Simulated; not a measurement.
# Hg8Nd8, PBE: a self-consistent calculation at fixed positions

Program: an electronic-structure code (development build), plane waves with its own PAW datasets. The cell is strained, with displaced atoms. It was generated, and needn't be a real material.

## Input

Lengths are in Å, energies in eV and positions fractional. Keys for the starting density, mixing and convergence are left out.

```yaml
crystal:
  lattice:
    - [7.508664, 3.696266, -0.10535]
    - [-0.010747, 7.414025, 0.116648]
    - [-0.163673, 0.116648, 7.509552]
  atoms:
    - { symbol: Hg, position: [0.968642, 0.008283, 0.065144] }
    - { symbol: Hg, position: [0.032935, 0.96861, 0.488046] }
    - { symbol: Hg, position: [0.961298, 0.522593, 0.006903] }
    - { symbol: Hg, position: [0.031324, 0.499415, 0.489262] }
    - { symbol: Hg, position: [0.537602, 0.216123, 0.00962] }
    - { symbol: Hg, position: [0.509008, 0.227732, 0.481362] }
    - { symbol: Hg, position: [0.54109, 0.731553, 0.973595] }
    - { symbol: Hg, position: [0.496187, 0.769791, 0.51] }
    - { symbol: Nd, position: [0.260377, 0.079271, 0.230932] }
    - { symbol: Nd, position: [0.247176, 0.114368, 0.76207] }
    - { symbol: Nd, position: [0.259361, 0.644559, 0.277442] }
    - { symbol: Nd, position: [0.291361, 0.609222, 0.725481] }
    - { symbol: Nd, position: [0.703153, 0.380869, 0.206485] }
    - { symbol: Nd, position: [0.75034, 0.371924, 0.734924] }
    - { symbol: Nd, position: [0.756048, 0.843125, 0.197265] }
    - { symbol: Nd, position: [0.787412, 0.844732, 0.752752] }
kpoints:
  mp_grid: { grid: [3, 3, 3], shift: [0.0, 0.0, 0.0] }
magnetization:
  spin_polarized: false
scf:
  occupations: { method: fermi_dirac }
  lower_state_search: "off"
hamiltonian:
  pseudopotentials: { kind: paw }
  xc: pbe
basis:
  ecutwfc: 420
```

## Result

- Free energy: -169146.2011 eV per cell, -10571.6376 eV per atom (its zero depends on the PAW datasets)
- Energy extrapolated to zero smearing: -169143.7797 eV per cell
- Valence electrons: 272
- k-points at the start of the run: 14
- Spin: not polarised

Electrons near each atom are the smooth valence density's integral over a sphere (radii in Å: Hg 1.40, Nd 1.40). The spheres may overlap, only waves up to 11 Å⁻¹ are summed, and the values aren't ionic charges.

| Atom | Electrons |
|---|---|
| Hg 1 | 18.82 |
| Hg 2 | 18.74 |
| Hg 3 | 18.79 |
| Hg 4 | 18.66 |
| Hg 5 | 18.81 |
| Hg 6 | 18.66 |
| Hg 7 | 18.85 |
| Hg 8 | 18.76 |
| Nd 9 | 11.59 |
| Nd 10 | 11.52 |
| Nd 11 | 11.65 |
| Nd 12 | 11.59 |
| Nd 13 | 11.70 |
| Nd 14 | 11.55 |
| Nd 15 | 11.76 |
| Nd 16 | 11.60 |

Long-wave Fourier components of the smooth valence density, as the integral over the cell of the density times exp(-iG·r), in electrons:

| h k l | d, Å | Re | Im |
|---|---|---|---|
| 1 0 0 | 7.509 | -5.13 | 9.90 |
| 0 0 1 | 7.502 | 3.14 | -8.74 |
| 0 1 0 | 6.651 | 5.45 | 11.8 |
| 1 1 0 | 6.641 | 1.27 | 0.38 |
| 1 0 -1 | 5.426 | 0.11 | 35.4 |
| 1 0 1 | 5.195 | -1.17 | 21.6 |
| 0 1 1 | 5.098 | -2.08 | -12.6 |
| 1 1 1 | 4.994 | 1.37 | -12.2 |
| 1 1 -1 | 4.951 | -12.7 | 3.57 |
| 0 1 -1 | 4.864 | 3.93 | 5.58 |
| 1 -1 0 | 4.152 | -1.62 | -11.7 |
| 2 1 0 | 4.145 | -7.18 | 0.30 |
| 2 0 0 | 3.754 | 45.6 | -8.24 |
| 0 0 2 | 3.751 | 48.8 | -14.5 |

This state isn't known to be the ground state. Spin polarisation was switched off, and a magnetic state may lie much lower.
